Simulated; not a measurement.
# NiBiEr, r2SCAN: a self-consistent calculation at fixed positions

Program: an electronic-structure code (development build), plane waves with its own PAW datasets. The cell is disordered. It was generated, and needn't be a real material.

## Input

Lengths are in Å, energies in eV and positions fractional. Keys for the starting density, mixing and convergence are left out.

```yaml
crystal:
  lattice:
    - [3.796355, 0.397273, 0.274291]
    - [0.344081, 3.880118, -0.275995]
    - [0.464822, 0.939956, 5.018285]
  atoms:
    - { symbol: Ni, position: [0.011733, 0.586807, 0.618341] }
    - { symbol: Bi, position: [0.709421, 0.191634, 0.361751] }
    - { symbol: Er, position: [0.360348, 0.962094, 0.931335] }
kpoints:
  mp_grid: { grid: [5, 5, 4], shift: [0.0, 0.0, 0.0] }
magnetization:
  spin_polarized: false
scf:
  occupations: { method: gaussian, width: 0.2074 }
  lower_state_search: standard
hamiltonian:
  pseudopotentials: { kind: paw }
  xc: r2scan
basis:
  ecutwfc: 500
```

## Result

- Free energy: -30353.2510 eV per cell, -10117.7503 eV per atom (its zero depends on the PAW datasets)
- Energy extrapolated to zero smearing: -30353.0914 eV per cell
- Valence electrons: 55
- k-points at the start of the run: 51
- Spin: not polarised

Electrons near each atom are the smooth valence density's integral over a sphere (radii in Å: Ni 1.38, Bi 1.40, Er 1.40). The spheres may overlap, only waves up to 11 Å⁻¹ are summed, and the values aren't ionic charges.

| Atom | Electrons |
|---|---|
| Ni 1 | 17.43 |
| Bi 2 | 12.98 |
| Er 3 | 19.97 |

Long-wave Fourier components of the smooth valence density, as its integral over the cell times exp(-iG·r), in electrons:

| h k l | d, Å | Re | Im |
|---|---|---|---|
| 0 0 1 | 5.023 | -2.70 | 9.81 |
| 0 1 0 | 3.821 | 6.79 | 2.49 |
| 1 0 0 | 3.712 | 2.02 | -4.29 |
| 1 0 1 | 3.245 | -5.84 | -8.09 |
| 0 1 1 | 3.184 | 7.72 | -1.41 |
| 1 1 0 | 2.918 | -11.1 | -0.52 |
| 0 1 -1 | 2.917 | 30.9 | 6.60 |
| 1 0 -1 | 2.779 | -26.9 | -20.0 |
| 1 1 1 | 2.770 | 1.76 | -33.7 |
| 0 0 2 | 2.511 | 8.27 | 3.56 |
| 1 -1 0 | 2.464 | -27.1 | -12.4 |
| 1 1 -1 | 2.333 | -3.13 | -4.79 |
| 1 -1 1 | 2.256 | 9.33 | -9.64 |
| 1 0 2 | 2.255 | -2.75 | -25.2 |

This state isn't known to be the ground state.
